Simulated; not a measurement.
# Cr5Sr2O9, PBE +U: a self-consistent calculation at fixed positions

Program: an electronic-structure code (development build), plane waves with its own PAW datasets. The cell is a known structure type with other elements put in, then strained and with its atoms displaced. It was generated, and needn't be a real material.

## Input

Lengths are in Å, energies in eV and positions fractional. Keys for the starting density, mixing and convergence are left out.

```yaml
crystal:
  lattice:
    - [3.940684, 0.03237, 0.009969]
    - [0.03237, 3.979251, -0.033286]
    - [0.028987, -0.096792, 11.589984]
  atoms:
    - { symbol: Cr, position: [0.007234, 0.491239, 0.502104], spin: 3.0 }
    - { symbol: Cr, position: [0.502432, 0.010789, 0.493161], spin: -3.0 }
    - { symbol: Cr, position: [0.498651, 0.487114, 0.329698], spin: 3.0 }
    - { symbol: Cr, position: [0.505615, 0.492983, 0.668215], spin: -3.0 }
    - { symbol: Cr, position: [0.465023, 0.502268, 0.992575], spin: 3.0 }
    - { symbol: Sr, position: [0.976253, 0.009142, 0.165393], spin: 0.0 }
    - { symbol: Sr, position: [0.991165, 0.002296, 0.82937], spin: 0.0 }
    - { symbol: O, position: [0.521864, 0.994706, 0.997018], spin: 0.0 }
    - { symbol: O, position: [0.00627, 0.507035, 0.99993], spin: 0.0 }
    - { symbol: O, position: [0.507851, 0.489857, 0.154678], spin: 0.0 }
    - { symbol: O, position: [0.513955, 0.509586, 0.832198], spin: 0.0 }
    - { symbol: O, position: [0.513052, 0.009835, 0.329443], spin: 0.0 }
    - { symbol: O, position: [0.008048, 0.493988, 0.330528], spin: 0.0 }
    - { symbol: O, position: [0.484935, 0.995719, 0.672688], spin: 0.0 }
    - { symbol: O, position: [0.011839, 0.489371, 0.678746], spin: 0.0 }
    - { symbol: O, position: [0.994145, 0.005345, 0.501531], spin: 0.0 }
kpoints:
  mp_grid: { grid: [5, 5, 2], shift: [0.5, 0.5, 0.5] }
magnetization:
  spin_polarized: true
scf:
  occupations: { method: fermi_dirac }
hamiltonian:
  pseudopotentials: { kind: paw }
  xc: pbe
  hubbard:
    projectors: all-electron-ortho-atomic
    sites: [{ species: Cr, l: d, u_eff: 6.56 }]
basis:
  ecutwfc: 420
```

## Result

- Free energy: -29072.5056 eV per cell, -1817.0316 eV per atom (its zero depends on the PAW datasets)
- Energy extrapolated to zero smearing: -29072.3950 eV per cell
- Valence electrons: 144
- k-points at the start of the run: 25
- Spin: collinear
- Total spin moment of the cell: about 2.0 μB

Electrons near each atom are the smooth valence density's integral over a sphere (radii in Å: Cr 1.40, Sr 1.40, O 0.95). The spheres may overlap, only waves up to 11 Å⁻¹ are summed, and the values aren't ionic charges. The spin moments are the program's own, from other spheres that don't overlap.

| Atom | Electrons | Spin moment, μB |
|---|---|---|
| Cr 1 | 13.83 | 2.78 |
| Cr 2 | 13.98 | -2.71 |
| Cr 3 | 13.94 | 2.50 |
| Cr 4 | 14.03 | -2.41 |
| Cr 5 | 14.45 | 2.12 |
| Sr 6 | 8.04 | 0.01 |
| Sr 7 | 8.06 | 0.00 |
| O 8 | 5.66 | -0.24 |
| O 9 | 5.68 | -0.28 |
| O 10 | 5.68 | -0.22 |
| O 11 | 5.74 | -0.06 |
| O 12 | 5.80 | 0.01 |
| O 13 | 5.76 | -0.11 |
| O 14 | 5.72 | 0.10 |
| O 15 | 5.75 | -0.03 |
| O 16 | 5.82 | 0.00 |

Long-wave Fourier components of the smooth valence density, as its integral over the cell times exp(-iG·r), in electrons:

| h k l | d, Å | Re | Im |
|---|---|---|---|
| 0 0 1 | 11.589 | -16.2 | 0.93 |
| 0 0 2 | 5.794 | 14.8 | 1.60 |
| 0 1 0 | 3.978 | -24.8 | -3.49 |
| 1 0 0 | 3.940 | -24.7 | -0.42 |
| 0 0 3 | 3.863 | 13.7 | -1.58 |
| 0 1 -1 | 3.782 | -3.60 | 3.85 |
| 0 1 1 | 3.744 | -6.39 | 1.64 |
| 1 0 1 | 3.736 | -3.63 | -0.28 |
| 1 0 -1 | 3.725 | -5.44 | -0.73 |
| 0 1 -2 | 3.306 | 4.51 | -0.04 |
| 1 0 2 | 3.266 | 4.28 | -4.02 |
| 0 1 2 | 3.254 | 4.24 | 0.65 |
| 1 0 -2 | 3.250 | 4.19 | -0.67 |
| 0 0 4 | 2.897 | 16.1 | 1.95 |

This state isn't known to be the ground state.
